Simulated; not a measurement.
# YCd2O8K3, a composed functional: a self-consistent calculation at fixed positions

Program: an electronic-structure code (development build), plane waves with its own PAW datasets. The cell is a known structure type with other elements put in, at an estimated volume. It was generated, and needn't be a real material.

## Input

Lengths are in Å, energies in eV and positions fractional. Keys for the starting density, mixing and convergence are left out.

```yaml
crystal:
  lattice:
    - [6.111944, 0.0, 0.0]
    - [-3.055972, 5.293102, 0.0]
    - [0.0, 0.0, 7.91847]
  atoms:
    - { symbol: "Y", position: [0.0, 0.0, 0.5] }
    - { symbol: Cd, position: [0.6667, 0.3333, 0.7485] }
    - { symbol: Cd, position: [0.3333, 0.6667, 0.2515] }
    - { symbol: O, position: [0.6667, 0.3333, 0.9587] }
    - { symbol: O, position: [0.3333, 0.6667, 0.0413] }
    - { symbol: O, position: [0.3504, 0.1752, 0.6735] }
    - { symbol: O, position: [0.8248, 0.1752, 0.6735] }
    - { symbol: O, position: [0.8248, 0.6496, 0.6735] }
    - { symbol: O, position: [0.1752, 0.3504, 0.3265] }
    - { symbol: O, position: [0.1752, 0.8248, 0.3265] }
    - { symbol: O, position: [0.6496, 0.8248, 0.3265] }
    - { symbol: K, position: [0.6667, 0.3333, 0.2931] }
    - { symbol: K, position: [0.3333, 0.6667, 0.7069] }
    - { symbol: K, position: [0.0, 0.0, 0.0] }
kpoints:
  mp_grid: { grid: [4, 4, 3], shift: [0.0, 0.0, 0.5] }
magnetization:
  spin_polarized: false
scf:
  occupations: { method: fermi_dirac }
  lower_state_search: "off"
hamiltonian:
  pseudopotentials: { kind: paw }
  xc: { exchange: r2scan, correlation: pbe }
basis:
  ecutwfc: 500
```

## Result

- Free energy: -29555.6628 eV per cell, -2111.1188 eV per atom (its zero depends on the PAW datasets)
- Energy extrapolated to zero smearing: -29555.4490 eV per cell
- Valence electrons: 126
- k-points at the start of the run: 17
- Spin: not polarised

Electrons near each atom are the smooth valence density's integral over a sphere (radii in Å: Y 1.40, Cd 1.40, O 0.95, K 1.40). The spheres may overlap, only waves up to 11 Å⁻¹ are summed, and the values aren't ionic charges.

| Atom | Electrons |
|---|---|
| Y 1 | 8.85 |
| Cd 2 | 21.13 |
| Cd 3 | 21.13 |
| O 4 | 5.76 |
| O 5 | 5.76 |
| O 6 | 5.74 |
| O 7 | 5.74 |
| O 8 | 5.74 |
| O 9 | 5.74 |
| O 10 | 5.74 |
| O 11 | 5.74 |
| K 12 | 7.82 |
| K 13 | 7.82 |
| K 14 | 7.78 |

Long-wave Fourier components of the smooth valence density, as its integral over the cell times exp(-iG·r), in electrons:

| h k l | d, Å | Re | Im |
|---|---|---|---|
| 0 0 1 | 7.918 | -11.1 | 0.00 |
| 0 1 0 | 5.293 | -10.9 | 0.00 |
| 1 0 0 | 5.293 | -10.9 | 0.00 |
| 1 -1 0 | 5.293 | -11.0 | 0.00 |
| 0 1 1 | 4.401 | 23.0 | 0.00 |
| 0 1 -1 | 4.401 | -34.2 | 0.00 |
| 1 0 1 | 4.401 | -34.2 | 0.00 |
| 1 0 -1 | 4.401 | 23.0 | 0.00 |
| 1 -1 1 | 4.401 | 23.0 | 0.00 |
| 1 -1 -1 | 4.401 | -34.2 | 0.00 |
| 0 0 2 | 3.959 | -37.4 | 0.00 |
| 0 1 2 | 3.170 | 24.0 | 0.00 |
| 0 1 -2 | 3.170 | 22.4 | 0.00 |
| 1 0 2 | 3.170 | 22.4 | 0.00 |

This state isn't known to be the ground state.
